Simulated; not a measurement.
# Sn2Ir2Ho, PBEsol: a self-consistent calculation at fixed positions

Program: an electronic-structure code (development build), plane waves with its own PAW datasets. The cell is a known structure type with other elements put in, at an estimated volume. It was generated, and needn't be a real material.

## Input

Lengths are in Å, energies in eV and positions fractional. Keys for the starting density, mixing and convergence are left out.

```yaml
crystal:
  lattice:
    - [0.0, 4.24475283, 0.0]
    - [4.24475283, 0.0, 0.0]
    - [2.12237641, 2.12237641, -5.31268061]
  atoms:
    - { symbol: Sn, position: [0.373, 0.373, 0.254] }
    - { symbol: Sn, position: [0.627, 0.627, 0.746] }
    - { symbol: Ir, position: [0.75, 0.25, 0.5] }
    - { symbol: Ir, position: [0.25, 0.75, 0.5] }
    - { symbol: Ho, position: [0.0, 0.0, 0.0] }
kpoints:
  mp_grid: { grid: [5, 5, 4], shift: [0.5, 0.5, 0.0] }
magnetization:
  spin_polarized: false
scf:
  occupations: { method: gaussian, width: 0.022 }
hamiltonian:
  pseudopotentials: { kind: paw }
  xc: pbesol
basis:
  ecutwfc: 420
```

## Result

- Free energy: -46704.3453 eV per cell, -9340.8691 eV per atom (its zero depends on the PAW datasets)
- Energy extrapolated to zero smearing: -46704.3331 eV per cell
- Valence electrons: 83
- k-points at the start of the run: 33
- Spin: not polarised

Electrons near each atom are the smooth valence density's integral over a sphere (radii in Å: Sn 1.40, Ir 1.40, Ho 1.40). The spheres may overlap, only waves up to 11 Å⁻¹ are summed, and the values aren't ionic charges.

| Atom | Electrons |
|---|---|
| Sn 1 | 12.93 |
| Sn 2 | 12.93 |
| Ir 3 | 16.27 |
| Ir 4 | 16.27 |
| Ho 5 | 18.93 |

Long-wave Fourier components of the smooth valence density, as its integral over the cell times exp(-iG·r), in electrons:

| h k l | d, Å | Re | Im |
|---|---|---|---|
| 0 0 1 | 5.313 | -11.3 | 0.00 |
| 0 1 0 | 3.942 | 2.00 | 0.00 |
| 0 1 1 | 3.942 | 2.00 | 0.00 |
| 1 0 0 | 3.942 | 2.00 | 0.00 |
| 1 0 1 | 3.942 | 2.00 | 0.00 |
| 1 1 1 | 3.002 | 9.90 | 0.00 |
| 1 -1 0 | 3.002 | 9.90 | 0.00 |
| 0 1 2 | 2.720 | 23.6 | 0.00 |
| 0 1 -1 | 2.720 | 23.6 | 0.00 |
| 1 0 2 | 2.720 | 23.6 | 0.00 |
| 1 0 -1 | 2.720 | 23.6 | 0.00 |
| 0 0 2 | 2.656 | 15.1 | 0.00 |
| 1 1 0 | 2.613 | 29.0 | 0.00 |
| 1 1 2 | 2.613 | 29.0 | 0.00 |

This state isn't known to be the ground state.
